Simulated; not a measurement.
# K2P2Sb2, r2SCAN with spin-orbit coupling: a self-consistent calculation at fixed positions

Program: an electronic-structure code (development build), plane waves with its own PAW datasets. The cell is a known structure type with other elements put in, at an estimated volume. It was generated, and needn't be a real material.

## Input

Lengths are in Å, energies in eV and positions fractional. Keys for the starting density, mixing and convergence are left out.

```yaml
crystal:
  lattice:
    - [2.094058, 3.627014, 0.0]
    - [-2.094058, 3.627014, 0.0]
    - [0.0, 0.0, 12.651961]
  atoms:
    - { symbol: K, position: [0.3333, 0.3334, 0.7018] }
    - { symbol: K, position: [0.6666, 0.6667, 0.2018] }
    - { symbol: P, position: [0.0, 0.0, 0.0] }
    - { symbol: P, position: [0.0, 0.0, 0.5] }
    - { symbol: Sb, position: [0.3333, 0.3334, 0.3923] }
    - { symbol: Sb, position: [0.6666, 0.6667, 0.8923] }
kpoints:
  mp_grid: { grid: [5, 5, 2], shift: [0.0, 0.0, 0.5] }
magnetization:
  noncollinear: true
  spin_orbit: true
scf:
  occupations: { method: fermi_dirac, width: 0.0163 }
hamiltonian:
  pseudopotentials: { kind: paw_fr }
  xc: r2scan
basis:
  ecutwfc: 500
```

## Result

- Free energy: -17578.9415 eV per cell, -2929.8236 eV per atom (its zero depends on the PAW datasets)
- Energy extrapolated to zero smearing: -17578.9401 eV per cell
- Valence electrons: 58
- k-points at the start of the run: 15
- Spin: spinor wavefunctions, with every site's spin moment under 0.01 μB

Electrons near each atom are the smooth valence density's integral over a sphere (radii in Å: K 1.40, P 1.39, Sb 1.40). The spheres may overlap, only waves up to 11 Å⁻¹ are summed, and the values aren't ionic charges.

| Atom | Electrons |
|---|---|
| K 1 | 7.84 |
| K 2 | 7.84 |
| P 3 | 4.18 |
| P 4 | 4.18 |
| Sb 5 | 13.02 |
| Sb 6 | 13.02 |

Long-wave Fourier components of the smooth valence density, as its integral over the cell times exp(-iG·r), in electrons:

| h k l | d, Å | Re | Im |
|---|---|---|---|
| 0 0 2 | 6.326 | 1.34 | 16.9 |
| 0 1 0 | 3.627 | -11.1 | 0.01 |
| 1 0 0 | 3.627 | -11.1 | -0.01 |
| 1 1 0 | 3.627 | -11.1 | 0.00 |
| 0 1 1 | 3.487 | -1.42 | 16.3 |
| 0 1 -1 | 3.487 | 1.43 | 16.3 |
| 1 0 1 | 3.487 | -1.43 | 16.3 |
| 1 0 -1 | 3.487 | 1.42 | 16.3 |
| 1 1 1 | 3.487 | 1.43 | -16.3 |
| 1 1 -1 | 3.487 | -1.43 | -16.3 |
| 0 0 4 | 3.163 | -9.20 | 17.4 |
| 0 1 2 | 3.147 | 6.22 | -6.02 |
| 0 1 -2 | 3.147 | 6.23 | 6.02 |
| 1 0 2 | 3.147 | 6.23 | -6.02 |

This state isn't known to be the ground state.
